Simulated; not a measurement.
# Ag2O2Ni, a composed functional: a self-consistent calculation at fixed positions

Program: an electronic-structure code (development build), plane waves with its own PAW datasets. The cell matches entry 1528977 of the Crystallography Open Database, at 1.033 times its volume per atom.

## Input

Lengths are in Å, energies in eV and positions fractional. Keys for the starting density, mixing and convergence are left out.

```yaml
crystal:
  lattice:
    - [1.47321714, 0.85056317, 8.11754826]
    - [-1.47321714, 0.85056317, 8.11754826]
    - [0.0, -1.70112635, 8.11754826]
  atoms:
    - { symbol: Ag, position: [0.2137, 0.2137, 0.2137] }
    - { symbol: Ag, position: [0.7863, 0.7863, 0.7863] }
    - { symbol: O, position: [0.3762, 0.3762, 0.3762] }
    - { symbol: O, position: [0.6238, 0.6238, 0.6238] }
    - { symbol: Ni, position: [0.0, 0.0, 0.0], spin: 2.0 }
kpoints:
  mp_grid: { grid: [7, 7, 7], shift: [0, 0, 0] }
magnetization:
  spin_polarized: true
scf:
  occupations: { method: fermi_dirac, width: 0.0144 }
hamiltonian:
  pseudopotentials: { kind: paw }
  xc:
    exchange: pbe
    correlation: pbe
    exx: { coeff: 0.295, omega: 0.303 }
basis:
  ecutwfc: 420
```

## Result

- Free energy: -22157.9595 eV per cell, -4431.5919 eV per atom (its zero depends on the PAW datasets)
- Energy extrapolated to zero smearing: -22157.9590 eV per cell
- Valence electrons: 68
- k-points at the start of the run: 44
- Spin: collinear
- Total spin moment of the cell: about 1.2 μB

Electrons near each atom are the smooth valence density's integral over a sphere (radii in Å: Ag 1.40, O 0.95, Ni 1.38). The spheres may overlap, only waves up to 11 Å⁻¹ are summed, and the values aren't ionic charges. The spin moments are the program's own, from other spheres that don't overlap.

| Atom | Electrons | Spin moment, μB |
|---|---|---|
| Ag 1 | 18.00 | 0.00 |
| Ag 2 | 18.00 | 0.00 |
| O 3 | 5.64 | -0.14 |
| O 4 | 5.64 | -0.14 |
| Ni 5 | 18.06 | 1.38 |

Long-wave Fourier components of the smooth valence density, as its integral over the cell times exp(-iG·r), in electrons:

| h k l | d, Å | Re | Im |
|---|---|---|---|
| 1 1 1 | 8.117 | 2.61 | 0.00 |
| 2 2 2 | 4.059 | 8.70 | 0.00 |
| 3 3 3 | 2.706 | 27.1 | 0.00 |
| 0 0 1 | 2.538 | 11.7 | 0.00 |
| 0 1 0 | 2.538 | 11.7 | 0.00 |
| 1 0 0 | 2.538 | 11.7 | 0.00 |
| 1 1 0 | 2.497 | -7.18 | 0.00 |
| 1 0 1 | 2.497 | -7.18 | 0.00 |
| 0 1 1 | 2.497 | -7.18 | 0.00 |
| 1 1 2 | 2.353 | 17.0 | 0.00 |
| 1 2 1 | 2.353 | 17.0 | 0.00 |
| 2 1 1 | 2.353 | 17.0 | 0.00 |
| 2 2 1 | 2.260 | 34.4 | 0.00 |
| 2 1 2 | 2.260 | 34.4 | 0.00 |

This state isn't known to be the ground state.
